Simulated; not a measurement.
# Mn2Sr2Sn2, PBE: a self-consistent calculation at fixed positions

Program: an electronic-structure code (development build), plane waves with its own PAW datasets. The cell is disordered. It was generated, and needn't be a real material.

## Input

Lengths are in Å, energies in eV and positions fractional. Keys for the starting density, mixing and convergence are left out.

```yaml
crystal:
  lattice:
    - [6.123322, -0.713366, 0.373453]
    - [0.736449, 6.288648, -0.342465]
    - [0.253457, -0.275879, 4.533201]
  atoms:
    - { symbol: Mn, position: [0.699343, 0.714902, 0.985488] }
    - { symbol: Mn, position: [0.459786, 0.392556, 0.252304] }
    - { symbol: Sr, position: [0.935179, 0.419456, 0.428432] }
    - { symbol: Sr, position: [0.291371, 0.097267, 0.731651] }
    - { symbol: Sn, position: [0.845771, 0.934728, 0.495488] }
    - { symbol: Sn, position: [0.244028, 0.763925, 0.177008] }
kpoints:
  mp_grid: { grid: [3, 3, 4], shift: [0.0, 0.0, 0.0] }
magnetization:
  spin_polarized: false
scf:
  occupations: { method: fermi_dirac }
  lower_state_search: "off"
hamiltonian:
  pseudopotentials: { kind: paw }
  xc: pbe
basis:
  ecutwfc: 420
```

## Result

- Free energy: -26928.7809 eV per cell, -4488.1302 eV per atom (its zero depends on the PAW datasets)
- Energy extrapolated to zero smearing: -26928.5347 eV per cell
- Valence electrons: 78
- k-points at the start of the run: 19
- Spin: not polarised

Electrons near each atom are the smooth valence density's integral over a sphere (radii in Å: Mn 1.40, Sr 1.40, Sn 1.40). The spheres may overlap, only waves up to 11 Å⁻¹ are summed, and the values aren't ionic charges.

| Atom | Electrons |
|---|---|
| Mn 1 | 14.07 |
| Mn 2 | 14.06 |
| Sr 3 | 8.12 |
| Sr 4 | 8.12 |
| Sn 5 | 12.32 |
| Sn 6 | 12.30 |

Long-wave Fourier components of the smooth valence density, as its integral over the cell times exp(-iG·r), in electrons:

| h k l | d, Å | Re | Im |
|---|---|---|---|
| 0 1 0 | 6.304 | -1.96 | 13.3 |
| 1 0 0 | 6.129 | -4.96 | 2.92 |
| 0 0 1 | 4.488 | -0.45 | -17.6 |
| 1 1 0 | 4.418 | 0.34 | 4.04 |
| 1 -1 0 | 4.371 | 18.0 | -5.11 |
| 0 1 -1 | 3.858 | -9.48 | -0.08 |
| 1 0 1 | 3.854 | -19.6 | 4.04 |
| 0 1 1 | 3.483 | -4.47 | 28.2 |
| 1 0 -1 | 3.426 | -6.95 | -8.73 |
| 1 -1 1 | 3.422 | 3.50 | -1.39 |
| 1 1 1 | 3.169 | 6.30 | -27.4 |
| 0 2 0 | 3.152 | -5.45 | 13.0 |
| 1 1 -1 | 3.128 | -14.3 | 6.88 |
| 2 0 0 | 3.065 | -11.5 | 11.8 |

This state isn't known to be the ground state.
